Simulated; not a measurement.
# BaHSiSb, BLYP: a self-consistent calculation at fixed positions

Program: an electronic-structure code (development build), plane waves with its own PAW datasets. The cell is a known structure type with other elements put in, then strained and with its atoms displaced. It was generated, and needn't be a real material.

## Input

Lengths are in Å, energies in eV and positions fractional. Keys for the starting density, mixing and convergence are left out.

```yaml
crystal:
  lattice:
    - [4.550736, -0.051468, 0.083955]
    - [-2.319941, 3.920352, -0.094819]
    - [0.102863, -0.074759, 5.608594]
  atoms:
    - { symbol: Ba, position: [0.002731, 0.003337, 0.993703] }
    - { symbol: H, position: [0.659379, 0.319769, 0.865174] }
    - { symbol: Si, position: [0.344925, 0.668901, 0.464037] }
    - { symbol: Sb, position: [0.669457, 0.332028, 0.54295] }
kpoints:
  mp_grid: { grid: [5, 5, 3], shift: [0.5, 0.0, 0.5] }
magnetization:
  spin_polarized: false
scf:
  occupations: { method: cold, width: 0.2785 }
  lower_state_search: "off"
hamiltonian:
  pseudopotentials: { kind: paw }
  xc: blyp
basis:
  ecutwfc: 420
```

## Result

- Free energy: -13124.8250 eV per cell, -3281.2062 eV per atom (its zero depends on the PAW datasets)
- Energy extrapolated to zero smearing: -13124.8256 eV per cell
- Valence electrons: 30
- k-points at the start of the run: 38
- Spin: not polarised

Electrons near each atom are the smooth valence density's integral over a sphere (radii in Å: Ba 1.40, H 0.66, Si 1.40, Sb 1.40). The spheres may overlap, only waves up to 11 Å⁻¹ are summed, and the values aren't ionic charges.

| Atom | Electrons |
|---|---|
| Ba 1 | 7.36 |
| H 2 | 0.70 |
| Si 3 | 3.24 |
| Sb 4 | 13.30 |

Long-wave Fourier components of the smooth valence density, as its integral over the cell times exp(-iG·r), in electrons:

| h k l | d, Å | Re | Im |
|---|---|---|---|
| 0 0 1 | 5.604 | -7.37 | 3.64 |
| 1 -1 0 | 3.965 | -1.88 | -8.10 |
| 0 1 0 | 3.893 | -1.59 | -8.45 |
| 1 0 0 | 3.890 | -1.71 | 8.34 |
| 1 -1 1 | 3.308 | 12.1 | 4.91 |
| 0 1 -1 | 3.237 | 5.86 | 7.34 |
| 1 0 1 | 3.223 | 5.80 | -7.62 |
| 1 -1 -1 | 3.170 | 5.87 | 7.37 |
| 1 0 -1 | 3.169 | 11.3 | -5.28 |
| 0 1 1 | 3.159 | 11.4 | 5.02 |
| 0 0 2 | 2.802 | 10.8 | -3.11 |
| 1 -1 2 | 2.338 | -4.01 | -3.25 |
| 0 1 -2 | 2.303 | 1.42 | -6.58 |
| 1 0 2 | 2.293 | 1.50 | 6.42 |

This state isn't known to be the ground state.
